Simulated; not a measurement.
# Pd4Y2Si4, r2SCAN: a self-consistent calculation at fixed positions

Program: an electronic-structure code (development build), plane waves with its own PAW datasets. The cell is a known structure type with other elements put in, then strained and with its atoms displaced. It was generated, and needn't be a real material.

## Input

Lengths are in Å, energies in eV and positions fractional. Keys for the starting density, mixing and convergence are left out.

```yaml
crystal:
  lattice:
    - [4.042443, -0.03724, 0.012765]
    - [-0.03724, 4.139265, -0.009914]
    - [0.030472, -0.023664, 9.837098]
  atoms:
    - { symbol: Pd, position: [0.738476, 0.27404, 0.992266] }
    - { symbol: Pd, position: [0.26774, 0.663094, 0.007278] }
    - { symbol: Pd, position: [0.287711, 0.133482, 0.63281] }
    - { symbol: Pd, position: [0.652176, 0.751863, 0.387764] }
    - { symbol: "Y", position: [0.211611, 0.241872, 0.262006] }
    - { symbol: "Y", position: [0.749681, 0.630917, 0.768185] }
    - { symbol: Si, position: [0.789289, 0.225413, 0.504656] }
    - { symbol: Si, position: [0.307076, 0.721572, 0.525407] }
    - { symbol: Si, position: [0.230698, 0.238894, 0.878871] }
    - { symbol: Si, position: [0.782329, 0.788887, 0.117419] }
kpoints:
  mp_grid: { grid: [5, 4, 2], shift: [0.5, 0.5, 0.0] }
magnetization:
  spin_polarized: false
scf:
  occupations: { method: fermi_dirac }
  lower_state_search: "off"
hamiltonian:
  pseudopotentials: { kind: paw }
  xc: r2scan
basis:
  ecutwfc: 500
```

## Result

- Free energy: -38223.1429 eV per cell, -3822.3143 eV per atom (its zero depends on the PAW datasets)
- Energy extrapolated to zero smearing: -38223.0728 eV per cell
- Valence electrons: 110
- k-points at the start of the run: 20
- Spin: not polarised

Electrons near each atom are the smooth valence density's integral over a sphere (radii in Å: Pd 1.40, Y 1.40, Si 1.40). The spheres may overlap, only waves up to 11 Å⁻¹ are summed, and the values aren't ionic charges.

| Atom | Electrons |
|---|---|
| Pd 1 | 17.94 |
| Pd 2 | 17.93 |
| Pd 3 | 17.97 |
| Pd 4 | 17.95 |
| Y 5 | 8.84 |
| Y 6 | 8.97 |
| Si 7 | 3.71 |
| Si 8 | 5.02 |
| Si 9 | 4.17 |
| Si 10 | 3.80 |

Long-wave Fourier components of the smooth valence density, as its integral over the cell times exp(-iG·r), in electrons:

| h k l | d, Å | Re | Im |
|---|---|---|---|
| 0 0 1 | 9.837 | 8.27 | 2.35 |
| 0 0 2 | 4.918 | 20.7 | 2.09 |
| 0 1 0 | 4.139 | -3.75 | -0.19 |
| 1 0 0 | 4.042 | -11.9 | -1.89 |
| 0 1 -1 | 3.821 | -23.9 | -6.10 |
| 0 1 1 | 3.808 | -7.14 | -2.61 |
| 1 0 1 | 3.747 | 11.5 | 2.58 |
| 1 0 -1 | 3.731 | 0.72 | 0.65 |
| 0 0 3 | 3.279 | 36.1 | -2.31 |
| 0 1 -2 | 3.174 | 10.7 | 11.3 |
| 0 1 2 | 3.159 | -21.6 | -5.90 |
| 1 0 2 | 3.132 | -26.4 | -1.01 |
| 1 0 -2 | 3.113 | 17.5 | 6.65 |
| 1 -1 0 | 2.918 | 4.28 | 0.37 |

This state isn't known to be the ground state.
